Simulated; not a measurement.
# Cl2Ti, ωPBEh: a self-consistent calculation at fixed positions

Program: an electronic-structure code (development build), plane waves with its own PAW datasets. The cell is a known structure type with other elements put in, at an estimated volume. It was generated, and needn't be a real material.

## Input

Lengths are in Å, energies in eV and positions fractional. Keys for the starting density, mixing and convergence are left out.

```yaml
crystal:
  lattice:
    - [3.454828, 0.0, 0.0]
    - [-1.727414, 2.991973, 0.0]
    - [0.0, 0.0, 6.18042]
  atoms:
    - { symbol: Cl, position: [0.3333, 0.6667, 0.25] }
    - { symbol: Cl, position: [0.6667, 0.3333, 0.75] }
    - { symbol: Ti, position: [0.0, 0.0, 0.0], spin: 1.0 }
kpoints:
  mp_grid: { grid: [6, 6, 3], shift: [0, 0, 0] }
magnetization:
  spin_polarized: true
scf:
  occupations: { method: fermi_dirac }
hamiltonian:
  pseudopotentials: { kind: paw }
  xc: wpbeh
basis:
  ecutwfc: 420
```

## Result

- Free energy: -4666.6871 eV per cell, -1555.5624 eV per atom (its zero depends on the PAW datasets)
- Energy extrapolated to zero smearing: -4666.6870 eV per cell
- Valence electrons: 26
- k-points at the start of the run: 34
- Spin: collinear
- Total spin moment of the cell: about 2.0 μB

Electrons near each atom are the smooth valence density's integral over a sphere (radii in Å: Cl 1.28, Ti 1.40). The spheres may overlap, only waves up to 11 Å⁻¹ are summed, and the values aren't ionic charges. The spin moments are the program's own, from other spheres that don't overlap.

| Atom | Electrons | Spin moment, μB |
|---|---|---|
| Cl 1 | 6.31 | 0.02 |
| Cl 2 | 6.31 | 0.02 |
| Ti 3 | 10.85 | 1.53 |

Long-wave Fourier components of the smooth valence density, as its integral over the cell times exp(-iG·r), in electrons:

| h k l | d, Å | Re | Im |
|---|---|---|---|
| 0 0 1 | 6.180 | 10.3 | 0.00 |
| 0 0 2 | 3.090 | 0.23 | 0.00 |
| 1 0 0 | 2.992 | 3.78 | 0.00 |
| 0 1 0 | 2.992 | 3.78 | 0.00 |
| 1 -1 0 | 2.992 | 3.77 | 0.00 |
| 0 1 1 | 2.693 | 11.8 | 0.00 |
| 0 1 -1 | 2.693 | 1.56 | 0.00 |
| 1 0 1 | 2.693 | 1.56 | 0.00 |
| 1 0 -1 | 2.693 | 11.8 | 0.00 |
| 1 -1 1 | 2.693 | 11.8 | 0.00 |
| 1 -1 -1 | 2.693 | 1.56 | 0.00 |
| 1 0 2 | 2.150 | 7.12 | 0.00 |
| 1 0 -2 | 2.150 | 7.27 | 0.00 |
| 0 1 2 | 2.150 | 7.27 | 0.00 |

This state isn't known to be the ground state.
